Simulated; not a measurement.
# In3Ce3Pd3, PBE: a self-consistent calculation at fixed positions

Program: an electronic-structure code (development build), plane waves with its own PAW datasets. The cell is disordered. It was generated, and needn't be a real material.

## Input

Lengths are in Å, energies in eV and positions fractional. Keys for the starting density, mixing and convergence are left out.

```yaml
crystal:
  lattice:
    - [5.983017, 0.526675, 0.956518]
    - [-0.761954, 6.009515, -0.414019]
    - [-1.235602, 0.086403, 5.528229]
  atoms:
    - { symbol: In, position: [0.961454, 0.395903, 0.621427] }
    - { symbol: In, position: [0.925112, 0.003596, 0.802992] }
    - { symbol: In, position: [0.324016, 0.215911, 0.239378] }
    - { symbol: Ce, position: [0.510597, 0.24298, 0.738061] }
    - { symbol: Ce, position: [0.353643, 0.738349, 0.883867] }
    - { symbol: Ce, position: [0.078939, 0.801438, 0.364843] }
    - { symbol: Pd, position: [0.697731, 0.039832, 0.174625] }
    - { symbol: Pd, position: [0.908372, 0.407227, 0.075302] }
    - { symbol: Pd, position: [0.592156, 0.64939, 0.452548] }
kpoints:
  mp_grid: { grid: [3, 3, 3], shift: [0.0, 0.5, 0.0] }
magnetization:
  spin_polarized: false
scf:
  occupations: { method: fermi_dirac }
  lower_state_search: "off"
hamiltonian:
  pseudopotentials: { kind: paw }
  xc: pbe
basis:
  ecutwfc: 420
```

## Result

- Free energy: -57440.2436 eV per cell, -6382.2493 eV per atom (its zero depends on the PAW datasets)
- Energy extrapolated to zero smearing: -57439.9135 eV per cell
- Valence electrons: 129
- k-points at the start of the run: 14
- Spin: not polarised

Electrons near each atom are the smooth valence density's integral over a sphere (radii in Å: In 1.40, Ce 1.40, Pd 1.40). The spheres may overlap, only waves up to 11 Å⁻¹ are summed, and the values aren't ionic charges.

| Atom | Electrons |
|---|---|
| In 1 | 11.70 |
| In 2 | 11.74 |
| In 3 | 11.61 |
| Ce 4 | 9.50 |
| Ce 5 | 9.43 |
| Ce 6 | 9.47 |
| Pd 7 | 17.41 |
| Pd 8 | 17.29 |
| Pd 9 | 17.17 |

Long-wave Fourier components of the smooth valence density, as its integral over the cell times exp(-iG·r), in electrons:

| h k l | d, Å | Re | Im |
|---|---|---|---|
| 1 0 0 | 6.063 | 3.94 | 19.4 |
| 0 1 0 | 6.062 | -0.01 | -9.03 |
| 0 0 1 | 5.653 | 2.62 | -10.8 |
| 1 -1 0 | 4.399 | -9.26 | 10.1 |
| 1 0 -1 | 4.267 | 4.67 | -3.54 |
| 0 1 -1 | 4.191 | 11.8 | -10.4 |
| 1 1 0 | 4.184 | -1.49 | -6.04 |
| 0 1 1 | 4.080 | 9.37 | -18.9 |
| 1 0 1 | 4.014 | 13.4 | 9.47 |
| 1 -1 -1 | 3.514 | -18.9 | 5.23 |
| 1 1 -1 | 3.465 | -3.94 | -6.52 |
| 1 -1 1 | 3.431 | -21.6 | 6.99 |
| 1 1 1 | 3.269 | 5.27 | 22.8 |
| 2 0 0 | 3.032 | 12.7 | 8.54 |

This state isn't known to be the ground state.
